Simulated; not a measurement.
# Cu3SbS4, r2SCAN: a self-consistent calculation at fixed positions

Program: an electronic-structure code (development build), plane waves with its own PAW datasets. The cell matches entry 9011133 of the Crystallography Open Database, at 1.017 times its volume per atom.

## Input

Lengths are in Å, energies in eV and positions fractional. Keys for the starting density, mixing and convergence are left out.

```yaml
crystal:
  lattice:
    - [-2.70770625, 2.70770625, 5.40736732]
    - [2.70770625, -2.70770625, 5.40736732]
    - [2.70770625, 2.70770625, -5.40736732]
  atoms:
    - { symbol: Cu, position: [0.5, 0.5, 0.0] }
    - { symbol: Cu, position: [0.75, 0.25, 0.5] }
    - { symbol: Cu, position: [0.25, 0.75, 0.5] }
    - { symbol: Sb, position: [0.0, 0.0, 0.0] }
    - { symbol: S, position: [0.387, 0.387, 0.51] }
    - { symbol: S, position: [0.613, 0.123, 0.0] }
    - { symbol: S, position: [0.877, 0.877, 0.49] }
    - { symbol: S, position: [0.123, 0.613, 0.0] }
kpoints:
  mp_grid: { grid: [4, 4, 5], shift: [0.5, 0.5, 0.0] }
magnetization:
  spin_polarized: true
scf:
  occupations: { method: fermi_dirac, width: 0.0222 }
hamiltonian:
  pseudopotentials: { kind: paw }
  xc: r2scan
basis:
  ecutwfc: 500
```

## Result

- Free energy: -30018.5409 eV per cell, -3752.3176 eV per atom (its zero depends on the PAW datasets)
- Energy extrapolated to zero smearing: -30018.5409 eV per cell
- Valence electrons: 96
- k-points at the start of the run: 26
- Spin: collinear, with every site's spin moment under 0.01 μB

Electrons near each atom are the smooth valence density's integral over a sphere (radii in Å: Cu 1.40, Sb 1.40, S 1.32). The spheres may overlap, only waves up to 11 Å⁻¹ are summed, and the values aren't ionic charges.

| Atom | Electrons |
|---|---|
| Cu 1 | 18.59 |
| Cu 2 | 18.76 |
| Cu 3 | 18.76 |
| Sb 4 | 13.17 |
| S 5 | 5.45 |
| S 6 | 5.45 |
| S 7 | 5.45 |
| S 8 | 5.45 |

Long-wave Fourier components of the smooth valence density, as its integral over the cell times exp(-iG·r), in electrons:

| h k l | d, Å | Re | Im |
|---|---|---|---|
| 1 1 -1 | 5.407 | -6.73 | 0.00 |
| 0 1 0 | 4.842 | -5.66 | 0.00 |
| 0 1 -1 | 4.842 | -5.66 | 0.00 |
| 1 0 0 | 4.842 | -5.66 | 0.00 |
| 1 0 -1 | 4.842 | -5.66 | 0.00 |
| 0 0 1 | 3.829 | -5.69 | 0.00 |
| 1 -1 0 | 3.829 | -5.69 | 0.00 |
| 0 2 -1 | 3.125 | 53.6 | -11.1 |
| 1 1 0 | 3.125 | 53.6 | 11.1 |
| 1 1 -2 | 3.125 | 53.6 | 11.1 |
| 2 0 -1 | 3.125 | 53.6 | -11.1 |
| 1 2 -2 | 3.001 | -5.67 | 0.00 |
| 1 2 -1 | 3.001 | -5.67 | 0.00 |
| 2 1 -2 | 3.001 | -5.67 | 0.00 |

This state isn't known to be the ground state.
